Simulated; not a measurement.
# K4HgP2, a composed functional +U: a self-consistent calculation at fixed positions

Program: an electronic-structure code (development build), plane waves with its own PAW datasets. The cell matches entry 7222949 of the Crystallography Open Database, at 1.035 times its volume per atom.

## Input

Lengths are in Å, energies in eV and positions fractional. Keys for the starting density, mixing and convergence are left out.

```yaml
crystal:
  lattice:
    - [2.867802, 4.967179, 0.0]
    - [-2.867802, 4.967179, 0.0]
    - [0.0, -3.31145, 9.094772]
  atoms:
    - { symbol: K, position: [0.3891, 0.3891, 0.1673] }
    - { symbol: K, position: [0.6109, 0.6109, 0.8327] }
    - { symbol: Hg, position: [0.0, 0.0, 0.0] }
    - { symbol: P, position: [0.0883, 0.0883, 0.2649] }
    - { symbol: P, position: [0.9117, 0.9117, 0.7351] }
    - { symbol: K, position: [0.208, 0.208, 0.624] }
    - { symbol: K, position: [0.792, 0.792, 0.376] }
kpoints:
  mp_grid: { grid: [4, 4, 2], shift: [0.0, 0.0, 0.5] }
magnetization:
  spin_polarized: false
scf:
  occupations: { method: fermi_dirac, width: 0.0104 }
  lower_state_search: "off"
hamiltonian:
  pseudopotentials: { kind: paw }
  xc: { exchange: r2scan, correlation: pbesol }
  hubbard:
    projectors: all-electron-ortho-atomic
    sites: [{ species: P, l: p, u_eff: 3.16 }]
basis:
  ecutwfc: 500
```

## Result

- Free energy: -21549.1605 eV per cell, -3078.4515 eV per atom (its zero depends on the PAW datasets)
- Energy extrapolated to zero smearing: -21549.1605 eV per cell
- Valence electrons: 66
- k-points at the start of the run: 10
- Spin: not polarised

Electrons near each atom are the smooth valence density's integral over a sphere (radii in Å: K 1.40, Hg 1.40, P 1.39). The spheres may overlap, only waves up to 11 Å⁻¹ are summed, and the values aren't ionic charges.

| Atom | Electrons |
|---|---|
| K 1 | 7.83 |
| K 2 | 7.83 |
| Hg 3 | 18.71 |
| P 4 | 4.48 |
| P 5 | 4.48 |
| K 6 | 7.83 |
| K 7 | 7.83 |

Eigenvalues of the Hubbard occupation matrices (for one spin):

- P 4 3p: 0.69 0.86 0.86
- P 5 3p: 0.69 0.86 0.86

Long-wave Fourier components of the smooth valence density, as its integral over the cell times exp(-iG·r), in electrons:

| h k l | d, Å | Re | Im |
|---|---|---|---|
| 0 0 1 | 9.095 | 14.4 | 0.00 |
| 0 1 0 | 4.887 | 16.1 | 0.00 |
| 1 0 0 | 4.887 | 16.1 | 0.00 |
| 1 1 -1 | 4.887 | 16.1 | 0.00 |
| 0 1 -1 | 4.667 | 10.2 | 0.00 |
| 1 0 -1 | 4.667 | 10.2 | 0.00 |
| 1 1 0 | 4.667 | 10.2 | 0.00 |
| 0 0 2 | 4.547 | 2.06 | 0.00 |
| 0 1 1 | 4.015 | 5.79 | 0.00 |
| 1 0 1 | 4.015 | 5.79 | 0.00 |
| 1 1 -2 | 4.015 | 5.79 | 0.00 |
| 1 1 1 | 3.673 | 31.9 | 0.00 |
| 0 1 -2 | 3.673 | 31.9 | 0.00 |
| 1 0 -2 | 3.673 | 31.9 | 0.00 |

This state isn't known to be the ground state.
